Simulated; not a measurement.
# O4K2F2Se2, r2SCAN: a self-consistent calculation at fixed positions

Program: an electronic-structure code (development build), plane waves with its own PAW datasets. The cell is a known structure type with other elements put in, then strained and with its atoms displaced. It was generated, and needn't be a real material. It carries a charge of +1 e.

## Input

Lengths are in Å, energies in eV and positions fractional. Keys for the starting density, mixing and convergence are left out.

```yaml
crystal:
  lattice:
    - [6.999911, 0.085343, 0.025136]
    - [0.069419, 5.601851, 0.089381]
    - [-1.410216, 0.052639, 4.485627]
  atoms:
    - { symbol: O, position: [0.69149, 0.032323, 0.33753], spin: 0.1 }
    - { symbol: O, position: [0.312079, 0.539405, 0.67122], spin: 0.1 }
    - { symbol: O, position: [0.312266, 0.962369, 0.672972], spin: 0.1 }
    - { symbol: O, position: [0.688973, 0.462959, 0.33487], spin: 0.1 }
    - { symbol: K, position: [0.287583, 0.250448, 0.14981], spin: 0.1 }
    - { symbol: K, position: [0.709044, 0.749232, 0.840682], spin: 0.1 }
    - { symbol: F, position: [0.88219, 0.252886, 0.785027], spin: 0.1 }
    - { symbol: F, position: [0.116273, 0.753652, 0.221269], spin: 0.1 }
    - { symbol: Se, position: [0.831611, 0.253028, 0.423287], spin: 0.1 }
    - { symbol: Se, position: [0.169347, 0.748924, 0.575926], spin: 0.1 }
kpoints:
  mp_grid: { grid: [3, 3, 4], shift: [0.0, 0.5, 0.5] }
magnetization:
  spin_polarized: true
scf:
  occupations: { method: fermi_dirac, width: 0.0669 }
hamiltonian:
  pseudopotentials: { kind: paw }
  xc: r2scan
basis:
  ecutwfc: 500
total_charge: 1.0
```

## Result

- Free energy: -17935.0305 eV per cell, -1793.5030 eV per atom (its zero depends on the PAW datasets)
- Energy extrapolated to zero smearing: -17935.0008 eV per cell
- Valence electrons: 87
- k-points at the start of the run: 18
- Spin: collinear
- Total spin moment of the cell: about 1.0 μB

Electrons near each atom are the smooth valence density's integral over a sphere (radii in Å: O 0.95, K 1.40, F 0.96, Se 1.40). The spheres may overlap, only waves up to 11 Å⁻¹ are summed, and the values aren't ionic charges. The spin moments are the program's own, from other spheres that don't overlap.

| Atom | Electrons | Spin moment, μB |
|---|---|---|
| O 1 | 5.83 | 0.17 |
| O 2 | 6.00 | 0.11 |
| O 3 | 5.85 | 0.17 |
| O 4 | 6.01 | 0.09 |
| K 5 | 7.81 | 0.00 |
| K 6 | 7.81 | 0.00 |
| F 7 | 6.87 | 0.02 |
| F 8 | 6.90 | 0.03 |
| Se 9 | 18.50 | 0.01 |
| Se 10 | 18.75 | 0.02 |

Long-wave Fourier components of the smooth valence density, as the integral over the cell of the density times exp(-iG·r), in electrons:

| h k l | d, Å | Re | Im |
|---|---|---|---|
| 1 0 0 | 6.683 | 11.4 | 0.05 |
| 0 1 0 | 5.598 | -0.31 | 0.24 |
| 0 0 1 | 4.489 | -23.3 | 0.41 |
| 1 0 -1 | 4.376 | -16.0 | -0.06 |
| 1 1 0 | 4.363 | 22.0 | -0.57 |
| 1 -1 0 | 4.224 | -21.9 | 0.03 |
| 0 1 1 | 3.557 | -12.6 | -0.67 |
| 1 -1 -1 | 3.463 | 31.4 | 0.32 |
| 0 1 -1 | 3.450 | 12.7 | -0.41 |
| 1 1 -1 | 3.433 | -30.9 | 0.01 |
| 2 0 0 | 3.341 | -34.1 | 0.10 |
| 1 0 1 | 3.300 | 2.10 | -0.95 |
| 2 0 -1 | 3.169 | 20.8 | 0.60 |
| 2 1 0 | 2.912 | 30.3 | -0.25 |

This state isn't known to be the ground state.
